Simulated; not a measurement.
# Si8Lu4Pt8, revPBE: a self-consistent calculation at fixed positions

Program: an electronic-structure code (development build), plane waves with its own PAW datasets. The cell is disordered. It was generated, and needn't be a real material.

## Input

Lengths are in Å, energies in eV and positions fractional. Keys for the starting density, mixing and convergence are left out.

```yaml
crystal:
  lattice:
    - [7.293952, 0.996143, 0.877836]
    - [-0.403078, 7.582651, 1.106521]
    - [-1.156623, 0.069559, 6.571353]
  atoms:
    - { symbol: Si, position: [0.3385, 0.749658, 0.529422] }
    - { symbol: Si, position: [0.190461, 0.084695, 0.925288] }
    - { symbol: Si, position: [0.60168, 0.812806, 0.696935] }
    - { symbol: Si, position: [0.709824, 0.268205, 0.235729] }
    - { symbol: Si, position: [0.111884, 0.754346, 0.745739] }
    - { symbol: Si, position: [0.859946, 0.933422, 0.802974] }
    - { symbol: Si, position: [0.848939, 0.842858, 0.486197] }
    - { symbol: Si, position: [0.878517, 0.577762, 0.773562] }
    - { symbol: Lu, position: [0.07198, 0.342832, 0.156991] }
    - { symbol: Lu, position: [0.647887, 0.554423, 0.442164] }
    - { symbol: Lu, position: [0.290399, 0.693989, 0.129865] }
    - { symbol: Lu, position: [0.558311, 0.131325, 0.910327] }
    - { symbol: Pt, position: [0.537166, 0.940737, 0.32791] }
    - { symbol: Pt, position: [0.997166, 0.343621, 0.587706] }
    - { symbol: Pt, position: [0.187062, 0.043114, 0.563156] }
    - { symbol: Pt, position: [0.299307, 0.442714, 0.739416] }
    - { symbol: Pt, position: [0.960203, 0.986363, 0.162524] }
    - { symbol: Pt, position: [0.593285, 0.519517, 0.938272] }
    - { symbol: Pt, position: [0.453703, 0.236935, 0.470659] }
    - { symbol: Pt, position: [0.847069, 0.689017, 0.094426] }
kpoints:
  mp_grid: { grid: [3, 3, 3], shift: [0.5, 0.5, 0.0] }
magnetization:
  spin_polarized: false
scf:
  occupations: { method: fermi_dirac }
  lower_state_search: "off"
hamiltonian:
  pseudopotentials: { kind: paw }
  xc: revpbe
basis:
  ecutwfc: 420
```

## Result

- Free energy: -164337.0322 eV per cell, -8216.8516 eV per atom (its zero depends on the PAW datasets)
- Energy extrapolated to zero smearing: -164336.8721 eV per cell
- Valence electrons: 276
- k-points at the start of the run: 14
- Spin: not polarised

Electrons near each atom are the smooth valence density's integral over a sphere (radii in Å: Si 1.40, Lu 1.40, Pt 1.40). The spheres may overlap, only waves up to 11 Å⁻¹ are summed, and the values aren't ionic charges.

| Atom | Electrons |
|---|---|
| Si 1 | 3.86 |
| Si 2 | 3.36 |
| Si 3 | 3.85 |
| Si 4 | 3.31 |
| Si 5 | 3.95 |
| Si 6 | 3.82 |
| Si 7 | 3.75 |
| Si 8 | 3.88 |
| Lu 9 | 22.84 |
| Lu 10 | 23.06 |
| Lu 11 | 22.85 |
| Lu 12 | 22.92 |
| Pt 13 | 17.13 |
| Pt 14 | 16.98 |
| Pt 15 | 17.12 |
| Pt 16 | 16.98 |
| Pt 17 | 17.09 |
| Pt 18 | 17.12 |
| Pt 19 | 17.00 |
| Pt 20 | 17.14 |

Long-wave Fourier components of the smooth valence density, as its integral over the cell times exp(-iG·r), in electrons:

| h k l | d, Å | Re | Im |
|---|---|---|---|
| 0 1 0 | 7.529 | -19.3 | -12.3 |
| 1 0 0 | 7.360 | -18.0 | -5.85 |
| 0 0 1 | 6.569 | 6.85 | -23.9 |
| 1 1 0 | 5.573 | -14.3 | -10.5 |
| 0 1 1 | 5.420 | 21.8 | 9.92 |
| 1 0 -1 | 5.080 | 1.88 | 20.5 |
| 1 -1 0 | 4.999 | 15.7 | -0.72 |
| 1 0 1 | 4.740 | 18.1 | -9.76 |
| 0 1 -1 | 4.584 | -27.6 | 25.4 |
| 1 1 1 | 4.408 | -3.88 | 34.2 |
| 1 -1 -1 | 4.322 | -32.7 | 6.66 |
| 1 1 -1 | 4.108 | 30.0 | 34.3 |
| 0 2 0 | 3.764 | 15.5 | -13.9 |
| 1 -1 1 | 3.705 | -1.44 | 20.0 |

This state isn't known to be the ground state.
